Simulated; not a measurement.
# Nd2Si4Ru4, PBE: a self-consistent calculation at fixed positions

Program: an electronic-structure code (development build), plane waves with its own PAW datasets. The cell is a slab in vacuum. It was generated, and needn't be a real material.

## Input

Lengths are in Å, energies in eV and positions fractional. Keys for the starting density, mixing and convergence are left out.

```yaml
crystal:
  lattice:
    - [5.692472, 0.0, 0.0]
    - [1.675344, 3.848697, 0.0]
    - [0.0, 0.0, 19.504468]
  atoms:
    - { symbol: Nd, position: [0.00893, 0.011392, 0.021311] }
    - { symbol: Nd, position: [0.376995, 0.814553, 0.225118] }
    - { symbol: Si, position: [0.386906, 0.284459, 0.102793] }
    - { symbol: Si, position: [0.749978, 0.068748, 0.289767] }
    - { symbol: Si, position: [0.957356, 0.539235, 0.146476] }
    - { symbol: Si, position: [0.375939, 0.250523, 0.365597] }
    - { symbol: Ru, position: [0.60947, 0.74885, 0.074536] }
    - { symbol: Ru, position: [0.963155, 0.396798, 0.28121] }
    - { symbol: Ru, position: [0.767513, 0.139324, 0.171542] }
    - { symbol: Ru, position: [0.145571, 0.815016, 0.377092] }
kpoints:
  mp_grid: { grid: [4, 5, 1], shift: [0.0, 0.0, 0.0] }
magnetization:
  spin_polarized: false
scf:
  occupations: { method: fermi_dirac, width: 0.0841 }
  lower_state_search: "off"
hamiltonian:
  pseudopotentials: { kind: paw }
  xc: pbe
basis:
  ecutwfc: 420
```

## Result

- Free energy: -40716.8237 eV per cell, -4071.6824 eV per atom (its zero depends on the PAW datasets)
- Energy extrapolated to zero smearing: -40716.3148 eV per cell
- Valence electrons: 108
- k-points at the start of the run: 11
- Spin: not polarised

Electrons near each atom are the smooth valence density's integral over a sphere (radii in Å: Nd 1.40, Si 1.40, Ru 1.40). The spheres may overlap, only waves up to 11 Å⁻¹ are summed, and the values aren't ionic charges.

| Atom | Electrons |
|---|---|
| Nd 1 | 11.50 |
| Nd 2 | 11.56 |
| Si 3 | 3.84 |
| Si 4 | 3.95 |
| Si 5 | 3.91 |
| Si 6 | 3.46 |
| Ru 7 | 15.36 |
| Ru 8 | 15.27 |
| Ru 9 | 15.50 |
| Ru 10 | 15.02 |

Long-wave Fourier components of the smooth valence density, as its integral over the cell times exp(-iG·r), in electrons:

| h k l | d, Å | Re | Im |
|---|---|---|---|
| 0 0 1 | 19.505 | 24.7 | -75.1 |
| 0 0 2 | 9.752 | -16.4 | -13.0 |
| 0 0 3 | 6.502 | 11.8 | -9.27 |
| 1 0 0 | 5.219 | 13.7 | 6.24 |
| 1 0 1 | 5.042 | -2.14 | 10.1 |
| 1 0 -1 | 5.042 | -11.3 | 27.2 |
| 0 0 4 | 4.876 | -1.24 | -11.3 |
| 1 0 2 | 4.602 | 20.5 | 15.0 |
| 1 0 -2 | 4.602 | -26.5 | -18.2 |
| 1 0 3 | 4.070 | 16.4 | -7.20 |
| 1 0 -3 | 4.070 | 18.0 | -19.0 |
| 1 1 0 | 3.938 | 14.5 | -13.4 |
| 0 0 5 | 3.901 | 7.97 | -6.47 |
| 1 1 1 | 3.860 | -10.8 | -15.5 |

This state isn't known to be the ground state.
